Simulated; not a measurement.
# Sr4La, HSE06: a self-consistent calculation at fixed positions

Program: an electronic-structure code (development build), plane waves with its own PAW datasets. The cell is a crystal's, with a point defect. It was generated, and needn't be a real material.

## Input

Lengths are in Å, energies in eV and positions fractional. Keys for the starting density, mixing and convergence are left out.

```yaml
crystal:
  lattice:
    - [4.625556, -0.01783, 0.0466]
    - [-0.01783, 4.657949, -0.017916]
    - [0.093855, -0.036085, 9.376636]
  atoms:
    - { symbol: Sr, position: [0.005469, 0.002425, 0.996404] }
    - { symbol: Sr, position: [0.527195, 0.493718, 0.998271] }
    - { symbol: Sr, position: [0.505272, 0.007586, 0.638578] }
    - { symbol: Sr, position: [0.995154, 0.50953, 0.364023] }
    - { symbol: La, position: [0.502205, 0.995885, 0.266778] }
kpoints:
  mp_grid: { grid: [2, 2, 1], shift: [0, 0, 0] }
magnetization:
  spin_polarized: false
scf:
  occupations: { method: fermi_dirac }
hamiltonian:
  pseudopotentials: { kind: paw }
  xc: hse06
basis:
  ecutwfc: 420
```

## Result

The hybrid ran on the mesh above. Its free energy and density were then corrected to a 4×4×2 mesh, by adding the change that a PBE run showed between the two meshes.

- Free energy: -20438.5428 eV per cell, -4087.7086 eV per atom (its zero depends on the PAW datasets)
- Valence electrons: 51
- k-points at the start of the run: 4
- Spin: not polarised

Electrons near each atom are the smooth valence density's integral over a sphere (radii in Å: Sr 1.40, La 1.40). The spheres may overlap, only waves up to 11 Å⁻¹ are summed, and the values aren't ionic charges.

| Atom | Electrons |
|---|---|
| Sr 1 | 8.15 |
| Sr 2 | 8.15 |
| Sr 3 | 7.97 |
| Sr 4 | 8.09 |
| La 5 | 8.32 |

Long-wave Fourier components of the smooth valence density, as its integral over the cell times exp(-iG·r), in electrons:

| h k l | d, Å | Re | Im |
|---|---|---|---|
| 0 0 1 | 9.375 | 5.30 | -9.37 |
| 0 0 2 | 4.688 | 4.81 | 1.94 |
| 0 1 0 | 4.658 | 6.76 | -0.10 |
| 1 0 0 | 4.625 | -6.61 | 1.42 |
| 0 1 -1 | 4.184 | -1.18 | -3.81 |
| 1 0 1 | 4.181 | 0.67 | -2.66 |
| 0 1 1 | 4.159 | 0.17 | 2.98 |
| 1 0 -1 | 4.115 | 0.49 | 3.83 |
| 1 0 2 | 3.326 | 4.47 | 9.80 |
| 0 1 -2 | 3.317 | -3.82 | 8.56 |
| 1 -1 0 | 3.294 | -4.73 | -1.46 |
| 0 1 2 | 3.292 | -4.88 | -9.26 |
| 1 1 0 | 3.269 | -4.61 | -0.40 |
| 1 0 -2 | 3.260 | 4.34 | -8.47 |

This state isn't known to be the ground state.
